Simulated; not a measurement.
# Cs2AgC2, PBE: a self-consistent calculation at fixed positions

Program: an electronic-structure code (development build), plane waves with its own PAW datasets. The cell is a known structure type with other elements put in, at an estimated volume. It was generated, and needn't be a real material.

## Input

Lengths are in Å, energies in eV and positions fractional. Keys for the starting density, mixing and convergence are left out.

```yaml
crystal:
  lattice:
    - [2.828521, 4.899141, 0.0]
    - [-2.828521, 4.899141, 0.0]
    - [0.0, 0.0, 5.329103]
  atoms:
    - { symbol: Cs, position: [0.3333, 0.3334, 0.2736] }
    - { symbol: Cs, position: [0.6667, 0.6666, 0.7264] }
    - { symbol: Ag, position: [0.0, 0.0, 0.0] }
    - { symbol: C, position: [0.0, 0.0, 0.3811] }
    - { symbol: C, position: [0.0, 0.0, 0.6189] }
kpoints:
  mp_grid: { grid: [4, 4, 4], shift: [0.0, 0.0, 0.5] }
magnetization:
  spin_polarized: false
scf:
  occupations: { method: fermi_dirac, width: 0.0467 }
  lower_state_search: "off"
hamiltonian:
  pseudopotentials: { kind: paw }
  xc: pbe
basis:
  ecutwfc: 420
```

## Result

- Free energy: -19432.0551 eV per cell, -3886.4110 eV per atom (its zero depends on the PAW datasets)
- Energy extrapolated to zero smearing: -19432.0422 eV per cell
- Valence electrons: 45
- k-points at the start of the run: 20
- Spin: not polarised

Electrons near each atom are the smooth valence density's integral over a sphere (radii in Å: Cs 1.40, Ag 1.40, C 1.06). The spheres may overlap, only waves up to 11 Å⁻¹ are summed, and the values aren't ionic charges.

| Atom | Electrons |
|---|---|
| Cs 1 | 6.70 |
| Cs 2 | 6.70 |
| Ag 3 | 18.36 |
| C 4 | 4.23 |
| C 5 | 4.23 |

Long-wave Fourier components of the smooth valence density, as its integral over the cell times exp(-iG·r), in electrons:

| h k l | d, Å | Re | Im |
|---|---|---|---|
| 0 0 1 | 5.329 | 9.66 | 0.00 |
| 0 1 0 | 4.899 | 17.2 | 0.00 |
| 1 0 0 | 4.899 | 17.2 | 0.00 |
| 1 1 0 | 4.899 | 17.2 | 0.00 |
| 0 1 1 | 3.607 | 3.60 | 0.00 |
| 0 1 -1 | 3.607 | 17.7 | 0.00 |
| 1 0 1 | 3.607 | 3.60 | 0.00 |
| 1 0 -1 | 3.607 | 17.7 | 0.00 |
| 1 1 1 | 3.607 | 17.7 | 0.00 |
| 1 1 -1 | 3.607 | 3.60 | 0.00 |
| 1 2 0 | 2.829 | 21.5 | 0.00 |
| 1 -1 0 | 2.829 | 21.5 | 0.00 |
| 2 1 0 | 2.829 | 21.5 | 0.00 |
| 0 0 2 | 2.665 | 7.43 | 0.00 |

This state isn't known to be the ground state.
